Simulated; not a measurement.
# CuSbSr2O6, PBE: a self-consistent calculation at fixed positions

Program: an electronic-structure code (development build), plane waves with its own PAW datasets. The cell is a known structure type with other elements put in, at an estimated volume. It was generated, and needn't be a real material.

## Input

Lengths are in Å, energies in eV and positions fractional. Keys for the starting density, mixing and convergence are left out.

```yaml
crystal:
  lattice:
    - [0.0, 3.94772178, 3.94772178]
    - [3.94772178, 0.0, 3.94772178]
    - [3.94772178, 3.94772178, 0.0]
  atoms:
    - { symbol: Cu, position: [0.0, 0.0, 0.0], spin: 2.0 }
    - { symbol: Sb, position: [0.5, 0.5, 0.5] }
    - { symbol: Sr, position: [0.25, 0.25, 0.25] }
    - { symbol: Sr, position: [0.75, 0.75, 0.75] }
    - { symbol: O, position: [0.750777551, 0.249222449, 0.249222449] }
    - { symbol: O, position: [0.249222449, 0.750777551, 0.750777551] }
    - { symbol: O, position: [0.249222449, 0.750777551, 0.249222449] }
    - { symbol: O, position: [0.750777551, 0.249222449, 0.750777551] }
    - { symbol: O, position: [0.249222449, 0.249222449, 0.750777551] }
    - { symbol: O, position: [0.750777551, 0.750777551, 0.249222449] }
kpoints:
  mp_grid: { grid: [4, 4, 4], shift: [0.0, 0.0, 0.0] }
magnetization:
  spin_polarized: true
scf:
  occupations: { method: gaussian, width: 0.0867 }
hamiltonian:
  pseudopotentials: { kind: paw }
  xc: pbe
basis:
  ecutwfc: 420
```

## Result

- Free energy: -23605.4111 eV per cell, -2360.5411 eV per atom (its zero depends on the PAW datasets)
- Energy extrapolated to zero smearing: -23605.4052 eV per cell
- Valence electrons: 90
- k-points at the start of the run: 8
- Spin: collinear
- Total spin moment of the cell: about 0.3 μB

Electrons near each atom are the smooth valence density's integral over a sphere (radii in Å: Cu 1.40, Sb 1.40, Sr 1.40, O 0.95). The spheres may overlap, only waves up to 11 Å⁻¹ are summed, and the values aren't ionic charges. The spin moments are the program's own, from other spheres that don't overlap.

| Atom | Electrons | Spin moment, μB |
|---|---|---|
| Cu 1 | 19.28 | 0.20 |
| Sb 2 | 14.04 | 0.00 |
| Sr 3 | 8.04 | 0.00 |
| Sr 4 | 8.04 | 0.00 |
| O 5 | 5.71 | 0.02 |
| O 6 | 5.71 | 0.02 |
| O 7 | 5.71 | 0.02 |
| O 8 | 5.71 | 0.02 |
| O 9 | 5.71 | 0.02 |
| O 10 | 5.71 | 0.02 |

Long-wave Fourier components of the smooth valence density, as its integral over the cell times exp(-iG·r), in electrons:

| h k l | d, Å | Re | Im |
|---|---|---|---|
| 0 0 1 | 4.558 | 5.36 | 0.00 |
| 0 1 0 | 4.558 | 5.36 | 0.00 |
| 1 0 0 | 4.558 | 5.36 | 0.00 |
| 1 1 1 | 4.558 | 5.36 | 0.00 |
| 0 1 1 | 3.948 | 24.4 | 0.00 |
| 1 0 1 | 3.948 | 24.4 | 0.00 |
| 1 1 0 | 3.948 | 24.4 | 0.00 |
| 0 1 -1 | 2.792 | 21.9 | 0.00 |
| 1 0 -1 | 2.792 | 21.9 | 0.00 |
| 1 1 2 | 2.792 | 21.9 | 0.00 |
| 1 2 1 | 2.792 | 21.9 | 0.00 |
| 1 -1 0 | 2.792 | 21.9 | 0.00 |
| 2 1 1 | 2.792 | 21.9 | 0.00 |
| 0 1 2 | 2.381 | 5.58 | 0.00 |

This state isn't known to be the ground state.
